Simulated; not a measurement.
# Zn4Ni4, LDA: a self-consistent calculation at fixed positions

Program: an electronic-structure code (development build), plane waves with its own PAW datasets. The cell is disordered. It was generated, and needn't be a real material.

## Input

Lengths are in Å, energies in eV and positions fractional. Keys for the starting density, mixing and convergence are left out.

```yaml
crystal:
  lattice:
    - [5.000158, -0.014294, 0.046154]
    - [-0.067206, 4.753682, -0.187394]
    - [0.740108, -0.468149, 5.339282]
  atoms:
    - { symbol: Zn, position: [0.56119, 0.554101, 0.257418] }
    - { symbol: Zn, position: [0.85123, 0.205288, 0.416902] }
    - { symbol: Zn, position: [0.781953, 0.087728, 0.91429] }
    - { symbol: Zn, position: [0.71007, 0.569743, 0.792158] }
    - { symbol: Ni, position: [0.136473, 0.431407, 0.058258] }
    - { symbol: Ni, position: [0.312573, 0.244917, 0.565512] }
    - { symbol: Ni, position: [0.081196, 0.752406, 0.478578] }
    - { symbol: Ni, position: [0.294357, 0.886944, 0.87995] }
kpoints:
  mp_grid: { grid: [4, 4, 4], shift: [0.0, 0.0, 0.0] }
magnetization:
  spin_polarized: false
scf:
  occupations: { method: cold, width: 0.2731 }
  lower_state_search: "off"
hamiltonian:
  pseudopotentials: { kind: paw }
  xc: lda
basis:
  ecutwfc: 420
```

## Result

- Free energy: -36074.8323 eV per cell, -4509.3540 eV per atom (its zero depends on the PAW datasets)
- Energy extrapolated to zero smearing: -36074.9072 eV per cell
- Valence electrons: 120
- k-points at the start of the run: 36
- Spin: not polarised

Electrons near each atom are the smooth valence density's integral over a sphere (radii in Å: Zn 1.40, Ni 1.38). The spheres may overlap, only waves up to 11 Å⁻¹ are summed, and the values aren't ionic charges.

| Atom | Electrons |
|---|---|
| Zn 1 | 11.25 |
| Zn 2 | 11.32 |
| Zn 3 | 11.26 |
| Zn 4 | 11.39 |
| Ni 5 | 17.44 |
| Ni 6 | 17.36 |
| Ni 7 | 17.42 |
| Ni 8 | 17.37 |

Long-wave Fourier components of the smooth valence density, as its integral over the cell times exp(-iG·r), in electrons:

| h k l | d, Å | Re | Im |
|---|---|---|---|
| 0 0 1 | 5.310 | -1.84 | 9.47 |
| 1 0 0 | 4.947 | 10.1 | -18.1 |
| 0 1 0 | 4.719 | -8.96 | -3.65 |
| 1 0 1 | 3.914 | -0.92 | -3.34 |
| 0 1 -1 | 3.771 | 1.37 | -11.6 |
| 1 1 0 | 3.417 | 6.28 | -0.94 |
| 1 -1 0 | 3.412 | -3.63 | -4.46 |
| 1 0 -1 | 3.383 | -8.72 | 7.88 |
| 0 1 1 | 3.325 | -5.68 | 19.8 |
| 1 -1 1 | 3.159 | 1.84 | 20.8 |
| 1 1 1 | 2.885 | 2.75 | -20.0 |
| 1 1 -1 | 2.862 | -12.7 | -7.31 |
| 0 0 2 | 2.655 | 24.3 | 16.5 |
| 1 -1 -1 | 2.649 | -27.5 | 24.2 |

This state isn't known to be the ground state.
